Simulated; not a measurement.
# Sc3Pt6Si4, r2SCAN: a self-consistent calculation at fixed positions

Program: an electronic-structure code (development build), plane waves with its own PAW datasets. The cell is a crystal's, with a point defect. It was generated, and needn't be a real material.

## Input

Lengths are in Å, energies in eV and positions fractional. Keys for the starting density, mixing and convergence are left out.

```yaml
crystal:
  lattice:
    - [6.38318, 0.035624, -0.043457]
    - [0.048706, 8.758931, -0.015986]
    - [-0.027601, -0.007426, 4.132586]
  atoms:
    - { symbol: Sc, position: [0.610369, 0.827304, 0.007385] }
    - { symbol: Sc, position: [0.885901, 0.332976, 0.008102] }
    - { symbol: Sc, position: [0.112923, 0.669434, 0.009271] }
    - { symbol: Pt, position: [0.19858, 0.416659, 0.505157] }
    - { symbol: Pt, position: [0.812676, 0.581944, 0.506686] }
    - { symbol: Pt, position: [0.693836, 0.084848, 0.497566] }
    - { symbol: Pt, position: [0.303835, 0.910595, 0.491526] }
    - { symbol: Pt, position: [0.00308, 0.004286, 0.983639] }
    - { symbol: Pt, position: [0.502616, 0.501978, 0.99406] }
    - { symbol: Si, position: [0.083481, 0.148732, 0.500141] }
    - { symbol: Si, position: [0.935975, 0.853916, 0.508316] }
    - { symbol: Si, position: [0.571664, 0.349277, 0.500903] }
    - { symbol: Si, position: [0.423433, 0.653612, 0.503593] }
kpoints:
  mp_grid: { grid: [3, 2, 4], shift: [0.5, 0.0, 0.0] }
magnetization:
  spin_polarized: false
scf:
  occupations: { method: fermi_dirac }
  lower_state_search: "off"
hamiltonian:
  pseudopotentials: { kind: paw }
  xc: r2scan
basis:
  ecutwfc: 500
```

## Result

- Free energy: -84211.7963 eV per cell, -6477.8305 eV per atom (its zero depends on the PAW datasets)
- Energy extrapolated to zero smearing: -84211.6903 eV per cell
- Valence electrons: 157
- k-points at the start of the run: 14
- Spin: not polarised

Electrons near each atom are the smooth valence density's integral over a sphere (radii in Å: Sc 1.40, Pt 1.40, Si 1.40). The spheres may overlap, only waves up to 11 Å⁻¹ are summed, and the values aren't ionic charges.

| Atom | Electrons |
|---|---|
| Sc 1 | 9.44 |
| Sc 2 | 9.45 |
| Sc 3 | 9.50 |
| Pt 4 | 17.13 |
| Pt 5 | 17.12 |
| Pt 6 | 17.04 |
| Pt 7 | 17.18 |
| Pt 8 | 17.23 |
| Pt 9 | 17.23 |
| Si 10 | 3.66 |
| Si 11 | 3.87 |
| Si 12 | 3.71 |
| Si 13 | 3.87 |

Long-wave Fourier components of the smooth valence density, as its integral over the cell times exp(-iG·r), in electrons:

| h k l | d, Å | Re | Im |
|---|---|---|---|
| 0 1 0 | 8.758 | -5.52 | 9.00 |
| 1 0 0 | 6.383 | 7.33 | 5.10 |
| 1 1 0 | 5.186 | 13.7 | -3.60 |
| 1 -1 0 | 5.131 | 2.09 | 8.10 |
| 0 2 0 | 4.379 | 39.5 | 6.19 |
| 0 0 1 | 4.132 | -11.8 | 0.92 |
| 0 1 -1 | 3.742 | -4.05 | 6.55 |
| 0 1 1 | 3.732 | -3.04 | 5.60 |
| 1 2 0 | 3.630 | 25.1 | -7.16 |
| 1 -2 0 | 3.592 | -28.4 | 3.61 |
| 1 0 -1 | 3.490 | 5.17 | 3.82 |
| 1 0 1 | 3.448 | 4.37 | 6.02 |
| 1 1 -1 | 3.252 | 30.6 | -5.06 |
| 1 -1 -1 | 3.232 | 23.7 | 3.29 |

This state isn't known to be the ground state.
